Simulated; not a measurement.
# Bi3O4F3P, r2SCAN: a self-consistent calculation at fixed positions

Program: an electronic-structure code (development build), plane waves with its own PAW datasets. The cell is a known structure type with other elements put in, then strained and with its atoms displaced. It was generated, and needn't be a real material.

## Input

Lengths are in Å, energies in eV and positions fractional. Keys for the starting density, mixing and convergence are left out.

```yaml
crystal:
  lattice:
    - [6.32183, 3.668751, 1.660196]
    - [-6.328332, 3.66644, 1.689946]
    - [-0.005253, -7.324775, 1.652217]
  atoms:
    - { symbol: Bi, position: [0.657868, 0.636856, 0.281297] }
    - { symbol: Bi, position: [0.246888, 0.635435, 0.615731] }
    - { symbol: Bi, position: [0.612218, 0.247644, 0.61959] }
    - { symbol: O, position: [0.258361, 0.256227, 0.041262] }
    - { symbol: O, position: [0.979565, 0.184517, 0.178131] }
    - { symbol: O, position: [0.172891, 0.960428, 0.136445] }
    - { symbol: F, position: [0.398378, 0.472589, 0.84363] }
    - { symbol: F, position: [0.770293, 0.302382, 0.444243] }
    - { symbol: F, position: [0.474451, 0.795896, 0.350467] }
    - { symbol: O, position: [0.620758, 0.638534, 0.644139] }
    - { symbol: P, position: [0.00378, 0.988682, 0.00114] }
kpoints:
  mp_grid: { grid: [4, 4, 4], shift: [0.5, 0.0, 0.0] }
magnetization:
  spin_polarized: false
scf:
  occupations: { method: fermi_dirac }
  lower_state_search: "off"
hamiltonian:
  pseudopotentials: { kind: paw }
  xc: r2scan
basis:
  ecutwfc: 500
```

## Result

- Free energy: -42691.3017 eV per cell, -3881.0274 eV per atom (its zero depends on the PAW datasets)
- Energy extrapolated to zero smearing: -42691.2336 eV per cell
- Valence electrons: 95
- k-points at the start of the run: 32
- Spin: not polarised

Electrons near each atom are the smooth valence density's integral over a sphere (radii in Å: Bi 1.40, O 0.95, F 0.96, P 1.39). The spheres may overlap, only waves up to 11 Å⁻¹ are summed, and the values aren't ionic charges.

| Atom | Electrons |
|---|---|
| Bi 1 | 12.62 |
| Bi 2 | 12.46 |
| Bi 3 | 12.46 |
| O 4 | 5.70 |
| O 5 | 5.74 |
| O 6 | 6.01 |
| F 7 | 6.67 |
| F 8 | 6.69 |
| F 9 | 6.68 |
| O 10 | 5.55 |
| P 11 | 7.69 |

Long-wave Fourier components of the smooth valence density, as its integral over the cell times exp(-iG·r), in electrons:

| h k l | d, Å | Re | Im |
|---|---|---|---|
| 1 0 -1 | 6.342 | 8.24 | -7.97 |
| 0 1 -1 | 6.340 | 8.20 | 5.09 |
| 1 -1 0 | 6.325 | 9.04 | 4.95 |
| 0 1 0 | 4.561 | -14.0 | -0.14 |
| 1 0 0 | 4.548 | -17.9 | 0.70 |
| 0 0 1 | 4.546 | -13.6 | -4.13 |
| 1 1 -1 | 3.707 | 19.3 | -10.1 |
| 1 -1 -1 | 3.699 | 22.0 | 7.69 |
| 1 -1 1 | 3.684 | 24.8 | -10.2 |
| 1 1 -2 | 3.664 | -6.30 | 22.2 |
| 2 -1 -1 | 3.655 | -11.3 | -17.6 |
| 1 -2 1 | 3.654 | -13.2 | 20.8 |
| 0 2 -1 | 3.203 | 14.1 | 2.24 |
| 1 -2 0 | 3.198 | 5.13 | -13.5 |

This state isn't known to be the ground state.
